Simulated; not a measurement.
# LiNb, LDA: a self-consistent calculation at fixed positions

Program: an electronic-structure code (development build), plane waves with its own PAW datasets. The cell is a known structure type with other elements put in, then strained and with its atoms displaced. It was generated, and needn't be a real material.

## Input

Lengths are in Å, energies in eV and positions fractional. Keys for the starting density, mixing and convergence are left out.

```yaml
crystal:
  lattice:
    - [3.085732, -0.029166, -0.025335]
    - [-0.029166, 3.092053, -0.009612]
    - [-0.025335, -0.009612, 3.053261]
  atoms:
    - { symbol: Li, position: [0.986123, 0.823338, 0.053784] }
    - { symbol: Nb, position: [0.434732, 0.387831, 0.493448] }
kpoints:
  mp_grid: { grid: [6, 6, 6], shift: [0.5, 0.0, 0.0] }
magnetization:
  spin_polarized: false
scf:
  occupations: { method: fermi_dirac }
  lower_state_search: "off"
hamiltonian:
  pseudopotentials: { kind: paw }
  xc: lda
basis:
  ecutwfc: 420
```

## Result

- Free energy: -4642.6919 eV per cell, -2321.3460 eV per atom (its zero depends on the PAW datasets)
- Energy extrapolated to zero smearing: -4642.6703 eV per cell
- Valence electrons: 16
- k-points at the start of the run: 108
- Spin: not polarised

Electrons near each atom are the smooth valence density's integral over a sphere (radii in Å: Li 1.40, Nb 1.40). The spheres may overlap, only waves up to 11 Å⁻¹ are summed, and the values aren't ionic charges.

| Atom | Electrons |
|---|---|
| Li 1 | 3.58 |
| Nb 2 | 11.31 |

Long-wave Fourier components of the smooth valence density, as its integral over the cell times exp(-iG·r), in electrons:

| h k l | d, Å | Re | Im |
|---|---|---|---|
| 0 1 0 | 3.092 | -4.45 | -2.77 |
| 1 0 0 | 3.085 | -4.44 | -2.61 |
| 0 0 1 | 3.053 | -5.04 | -0.93 |
| 1 -1 0 | 2.205 | 5.02 | -2.61 |
| 1 0 -1 | 2.188 | 5.47 | 2.21 |
| 0 1 -1 | 2.179 | 3.59 | 4.19 |
| 0 1 1 | 2.165 | 4.25 | 3.98 |
| 1 1 0 | 2.163 | 2.44 | 5.27 |
| 1 0 1 | 2.152 | 5.29 | 1.46 |
| 1 -1 -1 | 1.794 | -1.72 | 0.11 |
| 1 -1 1 | 1.781 | -2.52 | -0.57 |
| 1 1 -1 | 1.779 | -1.32 | -1.19 |
| 1 1 1 | 1.752 | -0.25 | -1.53 |
| 0 2 0 | 1.546 | -0.40 | 3.10 |

This state isn't known to be the ground state.
